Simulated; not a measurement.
# Nb3CsO10Sr2, PBE: a self-consistent calculation at fixed positions

Program: an electronic-structure code (development build), plane waves with its own PAW datasets. The cell is strained, with displaced atoms. It was generated, and needn't be a real material.

## Input

Lengths are in Å, energies in eV and positions fractional. Keys for the starting density, mixing and convergence are left out.

```yaml
crystal:
  lattice:
    - [3.99445432, -0.05193389, -0.03871917]
    - [-0.05193389, 3.77463084, 0.09915698]
    - [-0.15272853, 0.39112668, 15.59061506]
  atoms:
    - { symbol: Nb, position: [0.0008421, 0.99895489, 0.28330083], spin: 1.0 }
    - { symbol: Nb, position: [0.00196437, 0.00135068, 0.71619707], spin: 1.0 }
    - { symbol: Cs, position: [0.49521434, 0.49957489, 0.50021677], spin: 0.0 }
    - { symbol: Nb, position: [0.99194829, 0.99489199, 0.00025587], spin: 1.0 }
    - { symbol: O, position: [0.00162692, 0.98864977, 0.12775887], spin: 0.0 }
    - { symbol: O, position: [0.00054354, 0.00650544, 0.87365622], spin: 0.0 }
    - { symbol: O, position: [0.99510125, 0.48793612, 0.00017656], spin: 0.0 }
    - { symbol: O, position: [0.49943213, 0.99982069, 0.99760543], spin: 0.0 }
    - { symbol: Sr, position: [0.50332137, 0.49714536, 0.14538659], spin: 0.0 }
    - { symbol: Sr, position: [0.4981654, 0.50578879, 0.85593604], spin: 0.0 }
    - { symbol: O, position: [0.00282478, 0.99886603, 0.3898944], spin: 0.0 }
    - { symbol: O, position: [0.99946938, 0.99807102, 0.61171687], spin: 0.0 }
    - { symbol: O, position: [0.99964251, 0.50650209, 0.2584412], spin: 0.0 }
    - { symbol: O, position: [0.49807056, 0.00025156, 0.25904967], spin: 0.0 }
    - { symbol: O, position: [0.99706431, 0.4993745, 0.74087416], spin: 0.0 }
    - { symbol: O, position: [0.492536, 0.00268573, 0.73907814], spin: 0.0 }
kpoints:
  mp_grid: { grid: [5, 5, 2], shift: [0.5, 0.5, 0.0] }
magnetization:
  spin_polarized: true
scf:
  occupations: { method: fermi_dirac }
hamiltonian:
  pseudopotentials: { kind: paw }
  xc: pbe
basis:
  ecutwfc: 420
```

## Result

- Free energy: -32108.9325 eV per cell, -2006.8083 eV per atom (its zero depends on the PAW datasets)
- Energy extrapolated to zero smearing: -32108.9325 eV per cell
- Valence electrons: 128
- k-points at the start of the run: 26
- Spin: collinear, with every site's spin moment under 0.01 μB

Electrons near each atom are the smooth valence density's integral over a sphere (radii in Å: Nb 1.40, Cs 1.40, O 0.95, Sr 1.40). The spheres may overlap, only waves up to 11 Å⁻¹ are summed, and the values aren't ionic charges.

| Atom | Electrons |
|---|---|
| Nb 1 | 12.75 |
| Nb 2 | 12.91 |
| Cs 3 | 6.69 |
| Nb 4 | 12.41 |
| O 5 | 5.71 |
| O 6 | 5.71 |
| O 7 | 5.89 |
| O 8 | 5.78 |
| Sr 9 | 8.07 |
| Sr 10 | 8.06 |
| O 11 | 5.86 |
| O 12 | 5.92 |
| O 13 | 5.85 |
| O 14 | 5.76 |
| O 15 | 5.85 |
| O 16 | 5.76 |

Long-wave Fourier components of the smooth valence density, as its integral over the cell times exp(-iG·r), in electrons:

| h k l | d, Å | Re | Im |
|---|---|---|---|
| 0 0 1 | 15.573 | 20.3 | 0.03 |
| 0 0 2 | 7.787 | -16.1 | -0.13 |
| 0 0 3 | 5.191 | 14.6 | 0.48 |
| 1 0 0 | 3.993 | 29.4 | -0.01 |
| 0 0 4 | 3.893 | 23.7 | 1.18 |
| 1 0 -1 | 3.885 | 1.12 | 0.85 |
| 1 0 1 | 3.851 | 1.54 | 0.73 |
| 0 1 0 | 3.770 | 28.9 | 0.31 |
| 0 1 1 | 3.708 | 1.65 | 0.09 |
| 0 1 -1 | 3.622 | 0.47 | -0.11 |
| 1 0 -2 | 3.580 | -6.43 | 0.90 |
| 1 0 2 | 3.527 | -5.90 | 0.53 |
| 0 1 2 | 3.463 | -5.72 | -0.23 |
| 0 1 -2 | 3.327 | -5.85 | -0.23 |

This state isn't known to be the ground state.
